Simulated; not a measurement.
# Co2N4C2, r2SCAN +U: a self-consistent calculation at fixed positions

Program: an electronic-structure code (development build), plane waves with its own PAW datasets. The cell is strained, with displaced atoms. It was generated, and needn't be a real material.

## Input

Lengths are in Å, energies in eV and positions fractional. Keys for the starting density, mixing and convergence are left out.

```yaml
crystal:
  lattice:
    - [1.574576, 2.720022, -0.01543]
    - [-1.61559, 2.743702, -0.000109]
    - [-0.044779, -0.026221, 9.449446]
  atoms:
    - { symbol: Co, position: [0.994124, 0.986113, 0.502049] }
    - { symbol: Co, position: [0.98022, 0.012974, 0.994098] }
    - { symbol: "N", position: [0.678822, 0.649944, 0.388679] }
    - { symbol: "N", position: [0.36694, 0.29165, 0.880521] }
    - { symbol: "N", position: [0.657649, 0.650472, 0.122866] }
    - { symbol: "N", position: [0.349287, 0.309027, 0.620282] }
    - { symbol: C, position: [0.657372, 0.643495, 0.257831] }
    - { symbol: C, position: [0.361937, 0.304047, 0.739952] }
kpoints:
  mp_grid: { grid: [7, 6, 2], shift: [0.0, 0.5, 0.0] }
magnetization:
  spin_polarized: true
scf:
  occupations: { method: fermi_dirac, width: 0.0581 }
hamiltonian:
  pseudopotentials: { kind: paw }
  xc: r2scan
  hubbard:
    projectors: all-electron-ortho-atomic
    sites: [{ species: Co, l: d, u_eff: 2.97 }]
    double_counting: amf
basis:
  ecutwfc: 500
```

## Result

- Free energy: -12306.8882 eV per cell, -1538.3610 eV per atom (its zero depends on the PAW datasets)
- Energy extrapolated to zero smearing: -12306.8882 eV per cell
- Valence electrons: 62
- k-points at the start of the run: 42
- Spin: collinear
- Total spin moment of the cell: about 0.0 μB

Electrons near each atom are the smooth valence density's integral over a sphere (radii in Å: Co 1.39, N 1.02, C 1.06). The spheres may overlap, only waves up to 11 Å⁻¹ are summed, and the values aren't ionic charges. The spin moments are the program's own, from other spheres that don't overlap.

| Atom | Electrons | Spin moment, μB |
|---|---|---|
| Co 1 | 16.51 | -0.79 |
| Co 2 | 16.45 | 0.79 |
| N 3 | 5.42 | 0.00 |
| N 4 | 5.25 | 0.00 |
| N 5 | 5.29 | -0.01 |
| N 6 | 5.65 | 0.00 |
| C 7 | 5.01 | 0.00 |
| C 8 | 5.28 | 0.00 |

Long-wave Fourier components of the smooth valence density, as the integral over the cell of the density times exp(-iG·r), in electrons:

| h k l | d, Å | Re | Im |
|---|---|---|---|
| 0 0 1 | 9.449 | -0.60 | 0.93 |
| 0 0 2 | 4.724 | 24.8 | 0.62 |
| 0 0 3 | 3.150 | 0.04 | 1.73 |
| 0 1 0 | 2.773 | 16.2 | -1.18 |
| 1 0 0 | 2.737 | 14.3 | 2.61 |
| 1 1 0 | 2.732 | 16.0 | 1.43 |
| 0 1 1 | 2.664 | 11.0 | 0.09 |
| 0 1 -1 | 2.657 | -10.1 | -4.35 |
| 1 0 -1 | 2.637 | -9.93 | 1.15 |
| 1 1 -1 | 2.628 | 11.0 | -0.61 |
| 1 0 1 | 2.621 | 9.32 | 0.68 |
| 1 1 1 | 2.620 | -10.0 | -1.31 |
| 0 1 2 | 2.397 | 22.7 | 1.23 |
| 0 1 -2 | 2.386 | 23.0 | -0.42 |

A later search on this cell and these settings reached a state 2.8 meV per atom lower, so the state above isn't the ground state.
